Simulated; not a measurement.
# MoO6CoSr2, r2SCAN +U: a self-consistent calculation at fixed positions

Program: an electronic-structure code (development build), plane waves with its own PAW datasets. The cell is a slab in vacuum. It was generated, and needn't be a real material.

## Input

Lengths are in Å, energies in eV and positions fractional. Keys for the starting density, mixing and convergence are left out.

```yaml
crystal:
  lattice:
    - [5.6117, 0.0, 0.0]
    - [2.812154, -4.865396, 0.0]
    - [0.0, 0.0, 20.50467817]
  atoms:
    - { symbol: Mo, position: [0.244648, 0.149194, 0.51755755], spin: 2.0 }
    - { symbol: O, position: [0.560611, 0.060112, 0.57706282] }
    - { symbol: O, position: [0.012657, 0.551774, 0.56364115] }
    - { symbol: O, position: [0.881169, 0.377634, 0.46373681] }
    - { symbol: O, position: [0.399444, 0.839085, 0.47975305] }
    - { symbol: O, position: [0.397333, 0.319981, 0.46923577] }
    - { symbol: O, position: [0.037681, 0.00261, 0.58546045] }
    - { symbol: Co, position: [0.590976, 0.553064, 0.41453955], spin: -3.0 }
    - { symbol: Sr, position: [0.539354, 0.547078, 0.57732849] }
    - { symbol: Sr, position: [0.868359, 0.870945, 0.46958728] }
kpoints:
  mp_grid: { grid: [4, 4, 1], shift: [0.0, 0.0, 0.0] }
magnetization:
  spin_polarized: true
scf:
  occupations: { method: fermi_dirac }
hamiltonian:
  pseudopotentials: { kind: paw }
  xc: r2scan
  hubbard:
    projectors: all-electron-ortho-atomic
    sites: [{ species: Co, l: d, u: 6.67, j: 0.5 }]
efield:
  axis: 3
  dipole_correction: true
  amplitude: -0.268
basis:
  ecutwfc: 500
```

## Result

- Free energy: -20619.9682 eV per cell, -2061.9968 eV per atom (its zero depends on the PAW datasets)
- Energy extrapolated to zero smearing: -20619.9339 eV per cell
- Valence electrons: 87
- k-points at the start of the run: 10
- Spin: collinear
- Total spin moment of the cell: about -3.0 μB

Electrons near each atom are the smooth valence density's integral over a sphere (radii in Å: Mo 1.40, O 0.95, Co 1.39, Sr 1.40). The spheres may overlap, only waves up to 11 Å⁻¹ are summed, and the values aren't ionic charges. The spin moments are the program's own, from other spheres that don't overlap.

| Atom | Electrons | Spin moment, μB |
|---|---|---|
| Mo 1 | 13.61 | -0.07 |
| O 2 | 5.57 | 0.01 |
| O 3 | 5.53 | 0.40 |
| O 4 | 5.78 | -0.01 |
| O 5 | 5.96 | -0.02 |
| O 6 | 5.73 | -0.02 |
| O 7 | 5.47 | 0.25 |
| Co 8 | 16.63 | -2.40 |
| Sr 9 | 7.98 | 0.00 |
| Sr 10 | 8.05 | -0.01 |

Eigenvalues of the Hubbard occupation matrices (spin up; spin down):

- Co 8 3d: 0.04 0.06 0.11 0.99 1.00; 0.98 0.99 1.00 1.00 1.00

Long-wave Fourier components of the smooth valence density, as the integral over the cell of the density times exp(-iG·r), in electrons:

| h k l | d, Å | Re | Im |
|---|---|---|---|
| 0 0 1 | 20.505 | -79.9 | 0.66 |
| 0 0 2 | 10.252 | 61.0 | -0.82 |
| 0 0 3 | 6.835 | -35.8 | 0.11 |
| 0 0 4 | 5.126 | 11.3 | 1.56 |
| 0 1 0 | 4.865 | -7.43 | -1.28 |
| 1 1 0 | 4.864 | 1.34 | -15.6 |
| 1 0 0 | 4.859 | -12.9 | 1.75 |
| 0 1 1 | 4.734 | 8.11 | 10.0 |
| 0 1 -1 | 4.734 | 3.31 | -6.15 |
| 1 1 1 | 4.733 | -4.75 | 10.3 |
| 1 1 -1 | 4.733 | 5.48 | 17.5 |
| 1 0 1 | 4.728 | 16.1 | 5.07 |
| 1 0 -1 | 4.728 | 6.01 | -5.89 |
| 0 1 2 | 4.396 | -5.22 | -17.2 |

This state isn't known to be the ground state.
